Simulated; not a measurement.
# BaMg2Li2SiB, r2SCAN: a self-consistent calculation at fixed positions

Program: an electronic-structure code (development build), plane waves with its own PAW datasets. The cell is a crystal's, with a point defect. It was generated, and needn't be a real material.

## Input

Lengths are in Å, energies in eV and positions fractional. Keys for the starting density, mixing and convergence are left out.

```yaml
crystal:
  lattice:
    - [2.294322, 3.929927, 0.010868]
    - [-2.260766, 3.910553, 0.011471]
    - [-2.273095, 1.321521, 8.561319]
  atoms:
    - { symbol: Ba, position: [0.97238, 0.013123, 0.01257] }
    - { symbol: Mg, position: [0.863789, 0.271336, 0.572013] }
    - { symbol: Mg, position: [0.109925, 0.707995, 0.429129] }
    - { symbol: Li, position: [0.476441, 0.156602, 0.271686] }
    - { symbol: Li, position: [0.550619, 0.862779, 0.706684] }
    - { symbol: Si, position: [0.774618, 0.460335, 0.280494] }
    - { symbol: B, position: [0.24928, 0.484392, 0.710845] }
kpoints:
  mp_grid: { grid: [5, 5, 2], shift: [0.0, 0.0, 0.0] }
magnetization:
  spin_polarized: false
scf:
  occupations: { method: fermi_dirac, width: 0.0229 }
  lower_state_search: "off"
hamiltonian:
  pseudopotentials: { kind: paw }
  xc: r2scan
basis:
  ecutwfc: 500
```

## Result

- Free energy: -11022.4322 eV per cell, -1574.6332 eV per atom (its zero depends on the PAW datasets)
- Energy extrapolated to zero smearing: -11022.4300 eV per cell
- Valence electrons: 43
- k-points at the start of the run: 26
- Spin: not polarised

Electrons near each atom are the smooth valence density's integral over a sphere (radii in Å: Ba 1.40, Mg 1.40, Li 1.40, Si 1.40, B 1.15). The spheres may overlap, only waves up to 11 Å⁻¹ are summed, and the values aren't ionic charges.

| Atom | Electrons |
|---|---|
| Ba 1 | 7.35 |
| Mg 2 | 8.99 |
| Mg 3 | 9.01 |
| Li 4 | 2.85 |
| Li 5 | 2.63 |
| Si 6 | 3.31 |
| B 7 | 2.26 |

Long-wave Fourier components of the smooth valence density, as its integral over the cell times exp(-iG·r), in electrons:

| h k l | d, Å | Re | Im |
|---|---|---|---|
| 0 0 1 | 8.557 | -11.0 | -1.41 |
| 0 0 2 | 4.279 | 7.43 | -1.63 |
| 1 0 0 | 3.909 | 12.5 | 2.16 |
| 0 1 1 | 3.881 | 11.2 | -0.09 |
| 1 1 0 | 3.872 | 10.2 | 2.18 |
| 1 0 -1 | 3.775 | -2.75 | 0.85 |
| 1 1 1 | 3.755 | 2.37 | -0.96 |
| 0 1 0 | 3.749 | 0.44 | -1.45 |
| 1 0 1 | 3.370 | -6.95 | -0.87 |
| 0 1 2 | 3.353 | -7.21 | -1.07 |
| 1 1 -1 | 3.337 | -7.17 | -0.61 |
| 1 0 -2 | 3.128 | 5.94 | 0.46 |
| 1 1 2 | 3.124 | 1.92 | -0.92 |
| 0 1 -1 | 3.113 | 3.26 | -0.30 |

This state isn't known to be the ground state.
